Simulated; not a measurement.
# Sr2Cd4Sb4, a composed functional: a self-consistent calculation at fixed positions

Program: an electronic-structure code (development build), plane waves with its own PAW datasets. The cell is strained, with displaced atoms. It was generated, and needn't be a real material.

## Input

Lengths are in Å, energies in eV and positions fractional. Keys for the starting density, mixing and convergence are left out.

```yaml
crystal:
  lattice:
    - [7.085908, 3.77197, -0.064259]
    - [-2.384334, 3.810706, -0.08709]
    - [2.369749, 3.635244, 7.593832]
  atoms:
    - { symbol: Sr, position: [0.00684, 0.008341, 0.001361] }
    - { symbol: Sr, position: [0.515095, 0.522374, 0.004632] }
    - { symbol: Cd, position: [0.370195, 0.675429, 0.640217] }
    - { symbol: Cd, position: [0.842928, 0.164989, 0.633461] }
    - { symbol: Cd, position: [0.14163, 0.800634, 0.369542] }
    - { symbol: Cd, position: [0.65234, 0.307555, 0.367644] }
    - { symbol: Sb, position: [0.046429, 0.377357, 0.255404] }
    - { symbol: Sb, position: [0.565846, 0.886826, 0.233961] }
    - { symbol: Sb, position: [0.460386, 0.133511, 0.74964] }
    - { symbol: Sb, position: [0.963524, 0.635302, 0.750983] }
kpoints:
  mp_grid: { grid: [3, 4, 3], shift: [0.5, 0.0, 0.0] }
magnetization:
  spin_polarized: false
scf:
  occupations: { method: fermi_dirac }
  lower_state_search: "off"
hamiltonian:
  pseudopotentials: { kind: paw }
  xc: { exchange: { slater: 0.86, b88: 0.14 }, correlation: pbesol }
basis:
  ecutwfc: 420
```

## Result

- Free energy: -64550.1342 eV per cell, -6455.0134 eV per atom (its zero depends on the PAW datasets)
- Energy extrapolated to zero smearing: -64550.1252 eV per cell
- Valence electrons: 160
- k-points at the start of the run: 19
- Spin: not polarised

Electrons near each atom are the smooth valence density's integral over a sphere (radii in Å: Sr 1.40, Cd 1.40, Sb 1.40). The spheres may overlap, only waves up to 11 Å⁻¹ are summed, and the values aren't ionic charges.

| Atom | Electrons |
|---|---|
| Sr 1 | 8.08 |
| Sr 2 | 8.08 |
| Cd 3 | 18.82 |
| Cd 4 | 18.80 |
| Cd 5 | 18.83 |
| Cd 6 | 18.83 |
| Sb 7 | 13.32 |
| Sb 8 | 13.29 |
| Sb 9 | 13.32 |
| Sb 10 | 13.25 |

Long-wave Fourier components of the smooth valence density, as its integral over the cell times exp(-iG·r), in electrons:

| h k l | d, Å | Re | Im |
|---|---|---|---|
| 0 0 1 | 7.664 | -31.4 | 0.58 |
| 1 0 0 | 7.150 | -0.80 | 4.44 |
| 1 0 1 | 7.045 | 0.31 | -4.14 |
| 0 1 0 | 4.348 | 0.89 | 0.90 |
| 1 0 -1 | 4.343 | -2.02 | 1.90 |
| 1 0 2 | 4.272 | 2.98 | 5.93 |
| 0 1 1 | 4.257 | -0.62 | 2.32 |
| 1 -1 0 | 4.034 | -37.7 | 3.13 |
| 2 0 1 | 4.003 | -46.0 | 2.21 |
| 0 0 2 | 3.832 | -37.5 | -1.52 |
| 1 1 1 | 3.799 | -37.9 | -1.93 |
| 1 -1 1 | 3.608 | 26.6 | 2.79 |
| 2 0 0 | 3.575 | 29.4 | -5.27 |
| 1 -1 -1 | 3.532 | 32.2 | -2.99 |

This state isn't known to be the ground state.
